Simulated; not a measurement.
# Ni2Cl4, a composed functional: a self-consistent calculation at fixed positions

Program: an electronic-structure code (development build), plane waves with its own PAW datasets. The cell is strained, with displaced atoms. It was generated, and needn't be a real material.

## Input

Lengths are in Å, energies in eV and positions fractional. Keys for the starting density, mixing and convergence are left out.

```yaml
crystal:
  lattice:
    - [5.343674, 3.077008, 0.002647]
    - [-1.787684, 3.088196, -0.013377]
    - [1.794292, 1.008025, 5.831667]
  atoms:
    - { symbol: Ni, position: [0.001011, 0.001805, 0.99179], spin: 2.0 }
    - { symbol: Ni, position: [0.49681, 0.517466, 0.987459], spin: 2.0 }
    - { symbol: Cl, position: [0.237976, 0.517275, 0.76183] }
    - { symbol: Cl, position: [0.756928, 0.936738, 0.746282] }
    - { symbol: Cl, position: [0.250487, 0.002794, 0.251405] }
    - { symbol: Cl, position: [0.743231, 0.492731, 0.265314] }
kpoints:
  mp_grid: { grid: [2, 3, 2], shift: [0, 0, 0] }
magnetization:
  spin_polarized: true
scf:
  occupations: { method: fermi_dirac, width: 0.011 }
hamiltonian:
  pseudopotentials: { kind: paw }
  xc:
    exchange: pbe
    correlation: pbe
    exx: { coeff: 0.479, omega: 0.248 }
basis:
  ecutwfc: 420
```

## Result

The hybrid ran on the mesh above. Its free energy and density were then corrected to a 3×5×3 mesh, by adding the change that a PBE run showed between the two meshes.

- Free energy: -16005.0609 eV per cell, -2667.5101 eV per atom (its zero depends on the PAW datasets)
- Valence electrons: 64
- k-points at the start of the run: 8
- Spin: collinear
- Total spin moment of the cell: about 4.0 μB

Electrons near each atom are the smooth valence density's integral over a sphere (radii in Å: Ni 1.38, Cl 1.28). The spheres may overlap, only waves up to 11 Å⁻¹ are summed, and the values aren't ionic charges. The spin moments are the program's own, from other spheres that don't overlap.

| Atom | Electrons | Spin moment, μB |
|---|---|---|
| Ni 1 | 16.87 | 1.82 |
| Ni 2 | 16.86 | 1.81 |
| Cl 3 | 6.29 | 0.08 |
| Cl 4 | 6.27 | 0.08 |
| Cl 5 | 6.24 | 0.08 |
| Cl 6 | 6.22 | 0.08 |

Long-wave Fourier components of the smooth valence density, as its integral over the cell times exp(-iG·r), in electrons:

| h k l | d, Å | Re | Im |
|---|---|---|---|
| 0 0 1 | 5.831 | 32.1 | 2.04 |
| 1 0 0 | 5.814 | 0.43 | -0.39 |
| 1 0 1 | 5.042 | 0.07 | -0.96 |
| 0 1 0 | 3.568 | -0.22 | 3.32 |
| 1 0 -1 | 3.566 | 0.10 | -1.51 |
| 0 1 -1 | 3.054 | 2.23 | 2.00 |
| 1 0 2 | 3.044 | -0.04 | -1.08 |
| 1 1 0 | 3.042 | 25.9 | -1.67 |
| 1 -1 0 | 3.041 | 27.6 | 1.42 |
| 2 0 1 | 3.037 | 26.9 | 2.13 |
| 0 1 1 | 3.033 | -2.04 | 0.77 |
| 1 -1 1 | 2.921 | 12.9 | 4.85 |
| 0 0 2 | 2.915 | 12.9 | 4.53 |
| 2 0 0 | 2.907 | 13.0 | -0.12 |

This state isn't known to be the ground state.
